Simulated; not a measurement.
# Sn2S4N4C4, PBE: a self-consistent calculation at fixed positions

Program: an electronic-structure code (development build), plane waves with its own PAW datasets. The cell is disordered. It was generated, and needn't be a real material.

## Input

Lengths are in Å, energies in eV and positions fractional. Keys for the starting density, mixing and convergence are left out.

```yaml
crystal:
  lattice:
    - [6.32991, -1.50017, 0.823496]
    - [-0.397017, 6.883257, -0.613193]
    - [1.459736, 0.280731, 6.582184]
  atoms:
    - { symbol: Sn, position: [0.340489, 0.115651, 0.998997] }
    - { symbol: Sn, position: [0.848298, 0.922528, 0.40433] }
    - { symbol: S, position: [0.869809, 0.368796, 0.90935] }
    - { symbol: S, position: [0.067132, 0.596415, 0.477593] }
    - { symbol: S, position: [0.611433, 0.540978, 0.740286] }
    - { symbol: S, position: [0.749083, 0.940935, 0.889879] }
    - { symbol: "N", position: [0.240021, 0.545311, 0.078381] }
    - { symbol: "N", position: [0.303751, 0.340603, 0.372425] }
    - { symbol: "N", position: [0.16649, 0.982977, 0.654955] }
    - { symbol: "N", position: [0.285439, 0.673256, 0.744191] }
    - { symbol: C, position: [0.49454, 0.069609, 0.352673] }
    - { symbol: C, position: [0.716474, 0.420931, 0.347139] }
    - { symbol: C, position: [0.582248, 0.625769, 0.163308] }
    - { symbol: C, position: [0.98565, 0.748985, 0.001073] }
kpoints:
  mp_grid: { grid: [3, 3, 3], shift: [0.0, 0.0, 0.5] }
magnetization:
  spin_polarized: false
scf:
  occupations: { method: fermi_dirac }
  lower_state_search: "off"
hamiltonian:
  pseudopotentials: { kind: paw }
  xc: pbe
basis:
  ecutwfc: 420
```

## Result

- Free energy: -18152.8676 eV per cell, -1296.6334 eV per atom (its zero depends on the PAW datasets)
- Energy extrapolated to zero smearing: -18152.6640 eV per cell
- Valence electrons: 88
- k-points at the start of the run: 14
- Spin: not polarised

Electrons near each atom are the smooth valence density's integral over a sphere (radii in Å: Sn 1.40, S 1.32, N 1.02, C 1.06). The spheres may overlap, only waves up to 11 Å⁻¹ are summed, and the values aren't ionic charges.

| Atom | Electrons |
|---|---|
| Sn 1 | 11.82 |
| Sn 2 | 11.83 |
| S 3 | 4.80 |
| S 4 | 4.76 |
| S 5 | 4.84 |
| S 6 | 4.89 |
| N 7 | 4.10 |
| N 8 | 4.13 |
| N 9 | 4.14 |
| N 10 | 4.11 |
| C 11 | 2.93 |
| C 12 | 2.91 |
| C 13 | 2.91 |
| C 14 | 2.96 |

Long-wave Fourier components of the smooth valence density, as its integral over the cell times exp(-iG·r), in electrons:

| h k l | d, Å | Re | Im |
|---|---|---|---|
| 0 1 0 | 6.610 | 5.20 | 4.64 |
| 0 0 1 | 6.384 | 4.14 | -2.32 |
| 1 0 0 | 5.939 | 0.78 | -2.80 |
| 1 0 1 | 5.268 | -4.81 | -7.09 |
| 1 -1 0 | 5.242 | 9.28 | -7.53 |
| 0 1 1 | 4.689 | -4.59 | -7.07 |
| 1 -1 1 | 4.662 | -3.66 | -11.7 |
| 0 1 -1 | 4.501 | 2.46 | -4.99 |
| 1 1 0 | 3.890 | -4.78 | 10.6 |
| 1 0 -1 | 3.786 | -10.9 | -8.78 |
| 1 1 1 | 3.731 | 3.10 | -1.19 |
| 1 -1 -1 | 3.631 | -7.32 | 0.17 |
| 1 -2 0 | 3.330 | 19.1 | -7.92 |
| 0 2 0 | 3.305 | 14.6 | -3.51 |

This state isn't known to be the ground state.
